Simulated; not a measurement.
# PdScTe2, PBE: a self-consistent calculation at fixed positions

Program: an electronic-structure code (development build), plane waves with its own PAW datasets. The cell is a known structure type with other elements put in, then strained and with its atoms displaced. It was generated, and needn't be a real material.

## Input

Lengths are in Å, energies in eV and positions fractional. Keys for the starting density, mixing and convergence are left out.

```yaml
crystal:
  lattice:
    - [4.371205, -0.046492, -0.073636]
    - [-2.225866, 3.717437, 0.139358]
    - [-2.330041, 1.465311, 7.397375]
  atoms:
    - { symbol: Pd, position: [0.008322, 0.003967, 0.000836] }
    - { symbol: Sc, position: [0.43033, 0.473883, 0.495501] }
    - { symbol: Te, position: [0.191465, 0.743099, 0.7437] }
    - { symbol: Te, position: [0.775255, 0.299789, 0.24622] }
kpoints:
  mp_grid: { grid: [5, 5, 3], shift: [0.5, 0.0, 0.0] }
magnetization:
  spin_polarized: false
scf:
  occupations: { method: fermi_dirac, width: 0.0861 }
  lower_state_search: "off"
hamiltonian:
  pseudopotentials: { kind: paw }
  xc: pbe
basis:
  ecutwfc: 420
```

## Result

- Free energy: -23070.5484 eV per cell, -5767.6371 eV per atom (its zero depends on the PAW datasets)
- Energy extrapolated to zero smearing: -23070.4935 eV per cell
- Valence electrons: 61
- k-points at the start of the run: 38
- Spin: not polarised

Electrons near each atom are the smooth valence density's integral over a sphere (radii in Å: Pd 1.40, Sc 1.40, Te 1.40). The spheres may overlap, only waves up to 11 Å⁻¹ are summed, and the values aren't ionic charges.

| Atom | Electrons |
|---|---|
| Pd 1 | 16.96 |
| Sc 2 | 9.32 |
| Te 3 | 14.07 |
| Te 4 | 14.09 |

Long-wave Fourier components of the smooth valence density, as its integral over the cell times exp(-iG·r), in electrons:

| h k l | d, Å | Re | Im |
|---|---|---|---|
| 0 0 1 | 7.315 | 6.73 | -0.36 |
| 1 -1 -1 | 3.774 | 4.70 | -2.45 |
| 1 0 0 | 3.674 | 12.5 | -3.18 |
| 0 0 2 | 3.657 | -1.32 | -1.13 |
| 0 1 0 | 3.605 | 2.38 | -1.00 |
| 0 1 1 | 3.557 | -0.93 | 3.18 |
| 1 0 -1 | 3.529 | -1.12 | 0.73 |
| 1 -1 0 | 3.522 | -0.83 | -3.51 |
| 1 -1 -2 | 3.208 | 38.2 | 4.67 |
| 1 0 1 | 3.082 | 35.7 | 4.65 |
| 0 1 -1 | 2.985 | 35.9 | -2.42 |
| 0 1 2 | 2.905 | 9.01 | -2.03 |
| 1 0 -2 | 2.841 | 1.30 | -2.91 |
| 1 -1 1 | 2.791 | 7.07 | -1.66 |

This state isn't known to be the ground state.
